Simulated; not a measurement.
# MgZnAg2, LDA +U with spin-orbit coupling: a self-consistent calculation at fixed positions

Program: an electronic-structure code (development build), plane waves with its own PAW datasets. The cell is strained, with displaced atoms. It was generated, and needn't be a real material.

## Input

Lengths are in Å, energies in eV and positions fractional. Keys for the starting density, mixing and convergence are left out.

```yaml
crystal:
  lattice:
    - [0.021763, 3.417705, 3.163627]
    - [3.280115, 0.034405, 3.150986]
    - [3.280767, 3.405715, 0.033754]
  atoms:
    - { symbol: Mg, position: [0.001575, 0.994358, 0.001036] }
    - { symbol: Zn, position: [0.505747, 0.478211, 0.519762] }
    - { symbol: Ag, position: [0.259813, 0.228624, 0.25574] }
    - { symbol: Ag, position: [0.750167, 0.743552, 0.747519] }
kpoints:
  mp_grid: { grid: [5, 5, 5], shift: [0.0, 0.5, 0.5] }
magnetization:
  noncollinear: true
  spin_orbit: true
scf:
  occupations: { method: fermi_dirac }
hamiltonian:
  pseudopotentials: { kind: paw_fr }
  xc: lda
  hubbard:
    projectors: all-electron-ortho-atomic
    sites: [{ species: Ag, l: d, u_eff: 2.54 }]
basis:
  ecutwfc: 420
```

## Result

- Free energy: -20069.0423 eV per cell, -5017.2606 eV per atom (its zero depends on the PAW datasets)
- Energy extrapolated to zero smearing: -20069.0251 eV per cell
- Valence electrons: 60
- k-points at the start of the run: 63
- Spin: spinor wavefunctions, with every site's spin moment under 0.01 μB

Electrons near each atom are the smooth valence density's integral over a sphere (radii in Å: Mg 1.40, Zn 1.40, Ag 1.40). The spheres may overlap, only waves up to 11 Å⁻¹ are summed, and the values aren't ionic charges.

| Atom | Electrons |
|---|---|
| Mg 1 | 8.99 |
| Zn 2 | 11.15 |
| Ag 3 | 18.11 |
| Ag 4 | 18.11 |

Eigenvalues of the Hubbard occupation matrices (spin and orbital together):

- Ag 3 4d: 0.99 0.99 0.99 0.99 0.99 0.99 0.99 0.99 0.99 0.99
- Ag 4 4d: 0.99 0.99 0.99 0.99 0.99 0.99 0.99 0.99 0.99 0.99

Long-wave Fourier components of the smooth valence density, as its integral over the cell times exp(-iG·r), in electrons:

| h k l | d, Å | Re | Im |
|---|---|---|---|
| 1 1 1 | 3.803 | -1.38 | 0.38 |
| 1 0 0 | 3.769 | -2.52 | 0.29 |
| 0 1 0 | 3.751 | -0.20 | -0.89 |
| 0 0 1 | 3.750 | -2.32 | 1.12 |
| 1 0 1 | 3.394 | -11.0 | -0.42 |
| 0 1 1 | 3.269 | -10.5 | -1.75 |
| 1 1 0 | 3.140 | -10.2 | -0.41 |
| 1 1 2 | 2.363 | 33.7 | -0.26 |
| 1 -1 0 | 2.347 | 33.3 | -3.91 |
| 2 1 1 | 2.321 | 33.3 | -0.08 |
| 0 1 -1 | 2.289 | 32.5 | 3.99 |
| 1 2 1 | 2.272 | 32.4 | 3.72 |
| 1 0 -1 | 2.257 | 32.4 | 0.18 |
| 2 1 2 | 2.038 | -1.66 | 1.20 |

This state isn't known to be the ground state.
